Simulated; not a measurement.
# Pt4Sb4Fe4, a composed functional: a self-consistent calculation at fixed positions

Program: an electronic-structure code (development build), plane waves with its own PAW datasets. The cell is strained, with displaced atoms. It was generated, and needn't be a real material.

## Input

Lengths are in Å, energies in eV and positions fractional. Keys for the starting density, mixing and convergence are left out.

```yaml
crystal:
  lattice:
    - [6.41411, 0.111804, 0.173949]
    - [0.111804, 6.453365, 0.136471]
    - [0.173949, 0.136471, 6.580875]
  atoms:
    - { symbol: Pt, position: [0.986899, 0.973392, 0.981149] }
    - { symbol: Pt, position: [0.456011, 0.016592, 0.443282] }
    - { symbol: Pt, position: [0.467283, 0.486094, 0.969245] }
    - { symbol: Pt, position: [0.965494, 0.501029, 0.520662] }
    - { symbol: Sb, position: [0.379629, 0.333648, 0.360247] }
    - { symbol: Sb, position: [0.129721, 0.608775, 0.841453] }
    - { symbol: Sb, position: [0.86102, 0.115676, 0.660888] }
    - { symbol: Sb, position: [0.668179, 0.889485, 0.129388] }
    - { symbol: Fe, position: [0.611208, 0.557042, 0.635303] }
    - { symbol: Fe, position: [0.861054, 0.368112, 0.132949] }
    - { symbol: Fe, position: [0.102957, 0.895531, 0.328996] }
    - { symbol: Fe, position: [0.370353, 0.092471, 0.885076] }
kpoints:
  mp_grid: { grid: [3, 3, 3], shift: [0.5, 0.0, 0.0] }
magnetization:
  spin_polarized: false
scf:
  occupations: { method: fermi_dirac }
  lower_state_search: "off"
hamiltonian:
  pseudopotentials: { kind: paw }
  xc:
    exchange: { pbe: { weight: 1.0, kappa: 0.532, mu: 0.2676 } }
    correlation: pbe
basis:
  ecutwfc: 420
```

## Result

- Free energy: -94321.0393 eV per cell, -7860.0866 eV per atom (its zero depends on the PAW datasets)
- Energy extrapolated to zero smearing: -94320.5134 eV per cell
- Valence electrons: 196
- k-points at the start of the run: 14
- Spin: not polarised

Electrons near each atom are the smooth valence density's integral over a sphere (radii in Å: Pt 1.40, Sb 1.40, Fe 1.40). The spheres may overlap, only waves up to 11 Å⁻¹ are summed, and the values aren't ionic charges.

| Atom | Electrons |
|---|---|
| Pt 1 | 17.42 |
| Pt 2 | 17.32 |
| Pt 3 | 17.04 |
| Pt 4 | 16.99 |
| Sb 5 | 13.50 |
| Sb 6 | 13.21 |
| Sb 7 | 13.09 |
| Sb 8 | 13.30 |
| Fe 9 | 15.47 |
| Fe 10 | 15.04 |
| Fe 11 | 15.25 |
| Fe 12 | 15.13 |

Long-wave Fourier components of the smooth valence density, as its integral over the cell times exp(-iG·r), in electrons:

| h k l | d, Å | Re | Im |
|---|---|---|---|
| 0 0 1 | 6.570 | 5.75 | 0.88 |
| 0 1 0 | 6.447 | 3.06 | -8.45 |
| 1 0 0 | 6.405 | 1.76 | 1.19 |
| 1 0 1 | 4.711 | 1.70 | -1.53 |
| 0 1 1 | 4.697 | 5.61 | -12.4 |
| 1 1 0 | 4.621 | 5.47 | 2.42 |
| 0 1 -1 | 4.511 | 8.11 | 17.2 |
| 1 0 -1 | 4.470 | 1.94 | 0.35 |
| 1 -1 0 | 4.470 | 3.04 | -18.6 |
| 1 1 1 | 3.904 | 20.1 | 17.3 |
| 1 -1 1 | 3.711 | 12.7 | 13.4 |
| 1 -1 -1 | 3.681 | 24.3 | 8.01 |
| 1 1 -1 | 3.666 | 19.1 | 1.37 |
| 0 0 2 | 3.285 | 24.5 | 10.0 |

This state isn't known to be the ground state.
